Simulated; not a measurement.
# Ho2BaNiO5, PBE: a self-consistent calculation at fixed positions

Program: an electronic-structure code (development build), plane waves with its own PAW datasets. The cell is strained, with displaced atoms. It was generated, and needn't be a real material.

## Input

Lengths are in Å, energies in eV and positions fractional. Keys for the starting density, mixing and convergence are left out.

```yaml
crystal:
  lattice:
    - [-0.092207, 5.77439, 0.049814]
    - [3.789437, -0.060398, -0.062734]
    - [1.942783, 2.808018, -5.798665]
  atoms:
    - { symbol: Ho, position: [0.18682, 0.687064, 0.637706], spin: 4.0 }
    - { symbol: Ho, position: [0.835607, 0.29806, 0.403848], spin: -4.0 }
    - { symbol: Ba, position: [0.527712, 0.517929, 0.979751] }
    - { symbol: Ni, position: [0.971907, 0.995912, 0.018429], spin: 2.0 }
    - { symbol: O, position: [0.358576, 0.100547, 0.710999] }
    - { symbol: O, position: [0.897283, 0.131153, 0.723625] }
    - { symbol: O, position: [0.571086, 0.854101, 0.323976] }
    - { symbol: O, position: [0.111805, 0.841725, 0.304112] }
    - { symbol: O, position: [0.990932, 0.492682, 0.005365] }
kpoints:
  mp_grid: { grid: [4, 5, 3], shift: [0.5, 0.5, 0.0] }
magnetization:
  spin_polarized: true
scf:
  occupations: { method: fermi_dirac, width: 0.0552 }
hamiltonian:
  pseudopotentials: { kind: paw }
  xc: pbe
basis:
  ecutwfc: 420
```

## Result

- Free energy: -37274.4891 eV per cell, -4141.6099 eV per atom (its zero depends on the PAW datasets)
- Energy extrapolated to zero smearing: -37274.4821 eV per cell
- Valence electrons: 100
- k-points at the start of the run: 30
- Spin: collinear
- Total spin moment of the cell: about 2.0 μB

Electrons near each atom are the smooth valence density's integral over a sphere (radii in Å: Ho 1.40, Ba 1.40, Ni 1.38, O 0.95). The spheres may overlap, only waves up to 11 Å⁻¹ are summed, and the values aren't ionic charges. The spin moments are the program's own, from other spheres that don't overlap.

| Atom | Electrons | Spin moment, μB |
|---|---|---|
| Ho 1 | 19.15 | 3.83 |
| Ho 2 | 18.88 | -3.77 |
| Ba 3 | 7.40 | 0.00 |
| Ni 4 | 17.92 | 1.35 |
| O 5 | 5.66 | 0.12 |
| O 6 | 5.69 | 0.09 |
| O 7 | 5.58 | 0.11 |
| O 8 | 5.62 | 0.07 |
| O 9 | 5.82 | 0.08 |

Long-wave Fourier components of the smooth valence density, as its integral over the cell times exp(-iG·r), in electrons:

| h k l | d, Å | Re | Im |
|---|---|---|---|
| 0 0 1 | 5.789 | -4.31 | 2.96 |
| 1 0 0 | 5.199 | 30.7 | 0.98 |
| 1 0 1 | 5.132 | 24.7 | 1.70 |
| 0 1 1 | 3.634 | 3.81 | -0.38 |
| 0 1 0 | 3.565 | 8.04 | 1.74 |
| 1 0 -1 | 3.233 | -11.0 | 3.30 |
| 1 -1 0 | 3.213 | -16.4 | 4.99 |
| 1 0 2 | 3.184 | -9.37 | 7.26 |
| 1 1 1 | 3.121 | -12.6 | 5.05 |
| 0 0 2 | 2.895 | 8.76 | -0.38 |
| 2 0 1 | 2.886 | 28.0 | -5.75 |
| 1 -1 -1 | 2.854 | 29.4 | 1.28 |
| 1 1 2 | 2.768 | 29.8 | -4.34 |
| 1 -1 1 | 2.767 | 32.0 | -3.02 |

This state isn't known to be the ground state. An open f shell has many self-consistent states, and a run often ends in a higher one.
